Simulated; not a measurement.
# Bi4In2, a composed functional: a self-consistent calculation at fixed positions

Program: an electronic-structure code (development build), plane waves with its own PAW datasets. The cell is a known structure type with other elements put in, then strained and with its atoms displaced. It was generated, and needn't be a real material.

## Input

Lengths are in Å, energies in eV and positions fractional. Keys for the starting density, mixing and convergence are left out.

```yaml
crystal:
  lattice:
    - [2.436135, 4.588205, 0.093401]
    - [-2.606695, 4.686678, -0.038788]
    - [0.161078, 0.038422, 6.485585]
  atoms:
    - { symbol: Bi, position: [0.242007, 0.405906, 0.233715] }
    - { symbol: Bi, position: [0.623785, 0.74234, 0.736975] }
    - { symbol: Bi, position: [0.979227, 0.943354, 0.988374] }
    - { symbol: Bi, position: [0.992494, 0.028609, 0.519674] }
    - { symbol: In, position: [0.363817, 0.313701, 0.749218] }
    - { symbol: In, position: [0.638236, 0.722621, 0.206156] }
kpoints:
  mp_grid: { grid: [4, 4, 3], shift: [0.0, 0.0, 0.5] }
magnetization:
  spin_polarized: false
scf:
  occupations: { method: fermi_dirac, width: 0.015 }
  lower_state_search: "off"
hamiltonian:
  pseudopotentials: { kind: paw }
  xc: { exchange: rpw86, correlation: lda }
basis:
  ecutwfc: 420
```

## Result

- Free energy: -61718.5603 eV per cell, -10286.4267 eV per atom (its zero depends on the PAW datasets)
- Energy extrapolated to zero smearing: -61718.5589 eV per cell
- Valence electrons: 86
- k-points at the start of the run: 26
- Spin: not polarised

Electrons near each atom are the smooth valence density's integral over a sphere (radii in Å: Bi 1.40, In 1.40). The spheres may overlap, only waves up to 11 Å⁻¹ are summed, and the values aren't ionic charges.

| Atom | Electrons |
|---|---|
| Bi 1 | 13.05 |
| Bi 2 | 13.08 |
| Bi 3 | 13.01 |
| Bi 4 | 12.93 |
| In 5 | 11.68 |
| In 6 | 11.66 |

Long-wave Fourier components of the smooth valence density, as its integral over the cell times exp(-iG·r), in electrons:

| h k l | d, Å | Re | Im |
|---|---|---|---|
| 0 0 1 | 6.479 | 3.34 | 2.94 |
| 1 1 0 | 4.635 | -4.09 | 5.67 |
| 0 1 0 | 4.497 | 5.83 | 7.34 |
| 1 0 0 | 4.355 | 1.53 | -1.24 |
| 1 1 1 | 3.793 | -2.48 | 8.07 |
| 0 1 -1 | 3.765 | -3.20 | -1.21 |
| 1 1 -1 | 3.746 | -2.72 | 2.54 |
| 1 0 1 | 3.702 | -4.16 | -4.60 |
| 0 1 1 | 3.628 | 0.13 | 13.3 |
| 1 0 -1 | 3.532 | 2.08 | 6.62 |
| 0 0 2 | 3.239 | -15.0 | -8.30 |
| 1 2 0 | 2.680 | 35.8 | -6.70 |
| 0 1 -2 | 2.679 | 19.5 | -2.42 |
| 1 1 2 | 2.672 | 24.8 | 3.44 |

This state isn't known to be the ground state.
